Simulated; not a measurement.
# La2CuO6H, PBE: a self-consistent calculation at fixed positions

Program: an electronic-structure code (development build), plane waves with its own PAW datasets. The cell is a crystal's, with a point defect. It was generated, and needn't be a real material.

## Input

Lengths are in Å, energies in eV and positions fractional. Keys for the starting density, mixing and convergence are left out.

```yaml
crystal:
  lattice:
    - [-0.051358, 5.263257, 0.087517]
    - [5.157447, -0.051358, 0.130853]
    - [2.451495, 2.538031, -3.947029]
  atoms:
    - { symbol: La, position: [0.756, 0.261582, 0.483456] }
    - { symbol: La, position: [0.257059, 0.744585, 0.496798] }
    - { symbol: Cu, position: [0.008427, 0.013265, 0.998951] }
    - { symbol: O, position: [0.509965, 0.504627, 0.995999] }
    - { symbol: O, position: [0.234794, 0.271966, 0.005629] }
    - { symbol: O, position: [0.266278, 0.755664, 0.001736] }
    - { symbol: O, position: [0.76414, 0.714454, 0.004014] }
    - { symbol: O, position: [0.743099, 0.236223, 0.992047] }
    - { symbol: O, position: [0.274807, 0.27526, 0.442469] }
    - { symbol: H, position: [0.720134, 0.723042, 0.566277] }
kpoints:
  mp_grid: { grid: [4, 4, 5], shift: [0.5, 0.0, 0.0] }
magnetization:
  spin_polarized: false
scf:
  occupations: { method: fermi_dirac }
  lower_state_search: "off"
hamiltonian:
  pseudopotentials: { kind: paw }
  xc: pbe
basis:
  ecutwfc: 420
```

## Result

- Free energy: -22541.7867 eV per cell, -2254.1787 eV per atom (its zero depends on the PAW datasets)
- Energy extrapolated to zero smearing: -22541.7503 eV per cell
- Valence electrons: 78
- k-points at the start of the run: 40
- Spin: not polarised

Electrons near each atom are the smooth valence density's integral over a sphere (radii in Å: La 1.40, Cu 1.40, O 0.95, H 0.66). The spheres may overlap, only waves up to 11 Å⁻¹ are summed, and the values aren't ionic charges.

| Atom | Electrons |
|---|---|
| La 1 | 8.14 |
| La 2 | 8.14 |
| Cu 3 | 19.73 |
| O 4 | 5.32 |
| O 5 | 5.64 |
| O 6 | 5.59 |
| O 7 | 5.60 |
| O 8 | 5.62 |
| O 9 | 5.56 |
| H 10 | 0.61 |

Long-wave Fourier components of the smooth valence density, as its integral over the cell times exp(-iG·r), in electrons:

| h k l | d, Å | Re | Im |
|---|---|---|---|
| 1 0 0 | 4.482 | 10.7 | -4.95 |
| 0 1 0 | 4.451 | 8.50 | -5.69 |
| 1 0 1 | 4.345 | 10.6 | 3.72 |
| 0 1 1 | 4.250 | 9.26 | 3.07 |
| 0 0 1 | 4.051 | 24.0 | -2.12 |
| 1 -1 0 | 3.720 | 14.8 | 0.76 |
| 1 1 1 | 3.643 | 15.0 | -2.15 |
| 1 1 0 | 2.792 | 20.0 | -2.03 |
| 1 -1 1 | 2.757 | 19.6 | -0.74 |
| 1 -1 -1 | 2.723 | 19.4 | 1.27 |
| 1 1 2 | 2.632 | 18.9 | -2.31 |
| 2 0 1 | 2.630 | 12.3 | -1.18 |
| 0 2 1 | 2.576 | 12.3 | -2.96 |
| 0 1 -1 | 2.443 | 11.0 | 1.78 |

This state isn't known to be the ground state.
